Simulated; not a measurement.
# Y2S2, PBE: a self-consistent calculation at fixed positions

Program: an electronic-structure code (development build), plane waves with its own PAW datasets. The cell is strained, with displaced atoms. It was generated, and needn't be a real material.

## Input

Lengths are in Å, energies in eV and positions fractional. Keys for the starting density, mixing and convergence are left out.

```yaml
crystal:
  lattice:
    - [-2.71364, 0.00279, 2.724332]
    - [2.731186, -0.003607, 2.741878]
    - [-0.006397, 5.436298, -0.000817]
  atoms:
    - { symbol: "Y", position: [0.031752, 0.98143, 0.603571] }
    - { symbol: "Y", position: [0.502428, 0.517586, 0.002302] }
    - { symbol: S, position: [0.059538, 0.987034, 0.015714] }
    - { symbol: S, position: [0.435233, 0.523578, 0.50872] }
kpoints:
  mp_grid: { grid: [5, 5, 4], shift: [0.5, 0.5, 0.5] }
magnetization:
  spin_polarized: false
scf:
  occupations: { method: fermi_dirac }
  lower_state_search: "off"
hamiltonian:
  pseudopotentials: { kind: paw }
  xc: pbe
basis:
  ecutwfc: 420
```

## Result

- Free energy: -9507.3964 eV per cell, -2376.8491 eV per atom (its zero depends on the PAW datasets)
- Energy extrapolated to zero smearing: -9507.3568 eV per cell
- Valence electrons: 34
- k-points at the start of the run: 50
- Spin: not polarised

Electrons near each atom are the smooth valence density's integral over a sphere (radii in Å: Y 1.40, S 1.32). The spheres may overlap, only waves up to 11 Å⁻¹ are summed, and the values aren't ionic charges.

| Atom | Electrons |
|---|---|
| Y 1 | 9.35 |
| Y 2 | 9.10 |
| S 3 | 5.75 |
| S 4 | 5.58 |

Long-wave Fourier components of the smooth valence density, as its integral over the cell times exp(-iG·r), in electrons:

| h k l | d, Å | Re | Im |
|---|---|---|---|
| 0 0 1 | 5.436 | 1.71 | 4.86 |
| 0 1 0 | 3.870 | 0.07 | 2.44 |
| 1 0 0 | 3.845 | -0.06 | -4.16 |
| 0 1 -1 | 3.155 | -3.80 | -3.14 |
| 0 1 1 | 3.150 | -4.59 | 2.94 |
| 1 0 1 | 3.141 | -3.96 | 4.07 |
| 1 0 -1 | 3.137 | -5.22 | -1.94 |
| 1 1 0 | 2.733 | 13.8 | -1.06 |
| 1 -1 0 | 2.722 | 13.0 | -0.83 |
| 0 0 2 | 2.718 | 10.2 | -5.26 |
| 1 1 -1 | 2.442 | 0.66 | -3.54 |
| 1 1 1 | 2.442 | 0.92 | 1.20 |
| 1 -1 1 | 2.437 | 1.69 | 1.94 |
| 1 -1 -1 | 2.432 | 0.42 | -2.49 |

This state isn't known to be the ground state.
